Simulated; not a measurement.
# EuLu2As2, r2SCAN: a self-consistent calculation at fixed positions

Program: an electronic-structure code (development build), plane waves with its own PAW datasets. The cell is a known structure type with other elements put in, then strained and with its atoms displaced. It was generated, and needn't be a real material.

## Input

Lengths are in Å, energies in eV and positions fractional. Keys for the starting density, mixing and convergence are left out.

```yaml
crystal:
  lattice:
    - [2.018187, 3.618743, 0.023848]
    - [-2.178803, 3.711475, -0.019922]
    - [0.144959, -2.438672, 8.964119]
  atoms:
    - { symbol: Eu, position: [0.537709, 0.466628, 0.484481] }
    - { symbol: Lu, position: [0.673424, 0.661707, 0.071788] }
    - { symbol: Lu, position: [0.239752, 0.340143, 0.873314] }
    - { symbol: As, position: [0.104091, 0.052046, 0.257701] }
    - { symbol: As, position: [0.872646, 0.004264, 0.696382] }
kpoints:
  mp_grid: { grid: [5, 5, 2], shift: [0.5, 0.0, 0.0] }
magnetization:
  spin_polarized: false
scf:
  occupations: { method: fermi_dirac }
  lower_state_search: standard
hamiltonian:
  pseudopotentials: { kind: paw }
  xc: r2scan
basis:
  ecutwfc: 500
```

## Result

- Free energy: -47992.4650 eV per cell, -9598.4930 eV per atom (its zero depends on the PAW datasets)
- Energy extrapolated to zero smearing: -47992.3267 eV per cell
- Valence electrons: 97
- k-points at the start of the run: 26
- Spin: not polarised

Electrons near each atom are the smooth valence density's integral over a sphere (radii in Å: Eu 1.40, Lu 1.40, As 1.40). The spheres may overlap, only waves up to 11 Å⁻¹ are summed, and the values aren't ionic charges.

| Atom | Electrons |
|---|---|
| Eu 1 | 14.66 |
| Lu 2 | 22.90 |
| Lu 3 | 22.96 |
| As 4 | 14.09 |
| As 5 | 14.19 |

Long-wave Fourier components of the smooth valence density, as its integral over the cell times exp(-iG·r), in electrons:

| h k l | d, Å | Re | Im |
|---|---|---|---|
| 0 0 1 | 8.964 | 16.9 | 4.28 |
| 0 0 2 | 4.482 | 2.53 | 0.30 |
| 0 1 0 | 3.667 | -8.90 | -6.21 |
| 1 1 -1 | 3.628 | -3.91 | -2.76 |
| 0 1 -1 | 3.593 | -24.2 | 7.74 |
| 1 0 0 | 3.550 | -1.47 | 1.71 |
| 1 1 0 | 3.535 | -0.76 | -8.89 |
| 1 0 -1 | 3.437 | -5.81 | -7.09 |
| 0 1 1 | 3.225 | 4.84 | 3.75 |
| 1 1 -2 | 3.214 | 7.93 | 3.76 |
| 1 0 1 | 3.179 | 6.51 | 1.13 |
| 0 1 -2 | 3.079 | -59.3 | 20.4 |
| 1 1 1 | 3.030 | -58.4 | -15.9 |
| 0 0 3 | 2.988 | -7.97 | -3.13 |

This state isn't known to be the ground state.
